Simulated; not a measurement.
# Bi4S4Br4, a composed functional: a self-consistent calculation at fixed positions

Program: an electronic-structure code (development build), plane waves with its own PAW datasets. The cell is strained, with displaced atoms. It was generated, and needn't be a real material.

## Input

Lengths are in Å, energies in eV and positions fractional. Keys for the starting density, mixing and convergence are left out.

```yaml
crystal:
  lattice:
    - [8.106913, -0.16262, 0.146998]
    - [-0.196685, 9.123736, -0.38156]
    - [0.073499, -0.157738, 3.994649]
  atoms:
    - { symbol: Bi, position: [0.141272, 0.118662, 0.260002] }
    - { symbol: Bi, position: [0.86307, 0.857957, 0.795342] }
    - { symbol: Bi, position: [0.637543, 0.356121, 0.236777] }
    - { symbol: Bi, position: [0.342864, 0.656467, 0.790788] }
    - { symbol: S, position: [0.822671, 0.024144, 0.197933] }
    - { symbol: S, position: [0.202778, 0.973475, 0.756757] }
    - { symbol: S, position: [0.307331, 0.46616, 0.251762] }
    - { symbol: S, position: [0.723985, 0.543216, 0.734597] }
    - { symbol: Br, position: [0.487598, 0.820559, 0.267815] }
    - { symbol: Br, position: [0.530886, 0.16636, 0.716533] }
    - { symbol: Br, position: [0.985442, 0.687236, 0.237234] }
    - { symbol: Br, position: [0.009264, 0.304545, 0.755063] }
kpoints:
  mp_grid: { grid: [3, 2, 5], shift: [0.5, 0.5, 0.5] }
magnetization:
  spin_polarized: false
scf:
  occupations: { method: fermi_dirac, width: 0.0289 }
  lower_state_search: "off"
hamiltonian:
  pseudopotentials: { kind: paw }
  xc: { exchange: { pbe: 0.15, rpbe: 0.85 }, correlation: pbe }
basis:
  ecutwfc: 420
```

## Result

- Free energy: -64412.9701 eV per cell, -5367.7475 eV per atom (its zero depends on the PAW datasets)
- Energy extrapolated to zero smearing: -64412.9701 eV per cell
- Valence electrons: 112
- k-points at the start of the run: 15
- Spin: not polarised

Electrons near each atom are the smooth valence density's integral over a sphere (radii in Å: Bi 1.40, S 1.32, Br 1.40). The spheres may overlap, only waves up to 11 Å⁻¹ are summed, and the values aren't ionic charges.

| Atom | Electrons |
|---|---|
| Bi 1 | 12.85 |
| Bi 2 | 13.00 |
| Bi 3 | 12.66 |
| Bi 4 | 12.68 |
| S 5 | 5.66 |
| S 6 | 5.51 |
| S 7 | 5.29 |
| S 8 | 5.27 |
| Br 9 | 6.19 |
| Br 10 | 6.17 |
| Br 11 | 6.17 |
| Br 12 | 6.14 |

Long-wave Fourier components of the smooth valence density, as its integral over the cell times exp(-iG·r), in electrons:

| h k l | d, Å | Re | Im |
|---|---|---|---|
| 0 1 0 | 9.096 | 4.05 | 2.49 |
| 1 0 0 | 8.098 | 2.43 | -0.32 |
| 1 -1 0 | 6.170 | 14.6 | -2.73 |
| 1 1 0 | 5.933 | 18.1 | -0.23 |
| 0 2 0 | 4.548 | -5.08 | -0.80 |
| 2 0 0 | 4.049 | -4.39 | 0.92 |
| 1 -2 0 | 4.034 | 25.3 | 0.15 |
| 0 0 1 | 3.983 | 5.62 | -0.44 |
| 1 2 0 | 3.900 | -20.7 | -2.60 |
| 0 1 -1 | 3.761 | 17.4 | 3.89 |
| 2 -1 0 | 3.755 | 32.1 | 1.11 |
| 2 1 0 | 3.646 | -27.1 | -2.87 |
| 1 0 1 | 3.623 | 1.52 | 2.93 |
| 0 1 1 | 3.546 | -16.3 | 4.10 |

This state isn't known to be the ground state.
